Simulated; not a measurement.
# Ba2F2Cd2Sb2, revPBE: a self-consistent calculation at fixed positions

Program: an electronic-structure code (development build), plane waves with its own PAW datasets. The cell is a known structure type with other elements put in, then strained and with its atoms displaced. It was generated, and needn't be a real material.

## Input

Lengths are in Å, energies in eV and positions fractional. Keys for the starting density, mixing and convergence are left out.

```yaml
crystal:
  lattice:
    - [4.571499, 0.057343, 0.175129]
    - [0.057343, 4.601152, -0.142141]
    - [0.385857, -0.313176, 10.024073]
  atoms:
    - { symbol: Ba, position: [0.716227, 0.747758, 0.366839] }
    - { symbol: Ba, position: [0.296027, 0.289356, 0.655468] }
    - { symbol: F, position: [0.193151, 0.747677, 0.515362] }
    - { symbol: F, position: [0.802844, 0.229779, 0.516259] }
    - { symbol: Cd, position: [0.292135, 0.718356, 0.994707] }
    - { symbol: Cd, position: [0.708951, 0.214823, 0.006802] }
    - { symbol: Sb, position: [0.233396, 0.177508, 0.182671] }
    - { symbol: Sb, position: [0.717243, 0.708656, 0.821741] }
kpoints:
  mp_grid: { grid: [4, 4, 2], shift: [0.0, 0.5, 0.0] }
magnetization:
  spin_polarized: false
scf:
  occupations: { method: fermi_dirac }
  lower_state_search: "off"
hamiltonian:
  pseudopotentials: { kind: paw }
  xc: revpbe
basis:
  ecutwfc: 420
```

## Result

- Free energy: -43041.9926 eV per cell, -5380.2491 eV per atom (its zero depends on the PAW datasets)
- Energy extrapolated to zero smearing: -43041.9923 eV per cell
- Valence electrons: 104
- k-points at the start of the run: 16
- Spin: not polarised

Electrons near each atom are the smooth valence density's integral over a sphere (radii in Å: Ba 1.40, F 0.96, Cd 1.40, Sb 1.40). The spheres may overlap, only waves up to 11 Å⁻¹ are summed, and the values aren't ionic charges.

| Atom | Electrons |
|---|---|
| Ba 1 | 7.34 |
| Ba 2 | 7.38 |
| F 3 | 6.69 |
| F 4 | 6.70 |
| Cd 5 | 18.87 |
| Cd 6 | 18.77 |
| Sb 7 | 13.22 |
| Sb 8 | 13.30 |

Long-wave Fourier components of the smooth valence density, as its integral over the cell times exp(-iG·r), in electrons:

| h k l | d, Å | Re | Im |
|---|---|---|---|
| 0 0 1 | 9.987 | 25.7 | 1.79 |
| 0 0 2 | 4.994 | 27.9 | -2.07 |
| 0 1 0 | 4.593 | 1.66 | 1.09 |
| 1 0 0 | 4.560 | -8.26 | -0.01 |
| 0 1 -1 | 4.277 | 13.0 | 8.41 |
| 1 0 1 | 4.276 | -22.3 | -3.64 |
| 0 1 1 | 4.076 | -10.5 | -8.31 |
| 1 0 -1 | 4.031 | -0.68 | 2.64 |
| 1 0 2 | 3.506 | -23.6 | -1.16 |
| 0 1 -2 | 3.493 | 25.0 | 6.23 |
| 0 0 3 | 3.329 | 5.94 | 2.26 |
| 1 1 0 | 3.283 | 13.9 | -1.72 |
| 0 1 2 | 3.278 | -23.3 | -3.67 |
| 1 0 -2 | 3.244 | 17.1 | 4.30 |

This state isn't known to be the ground state.
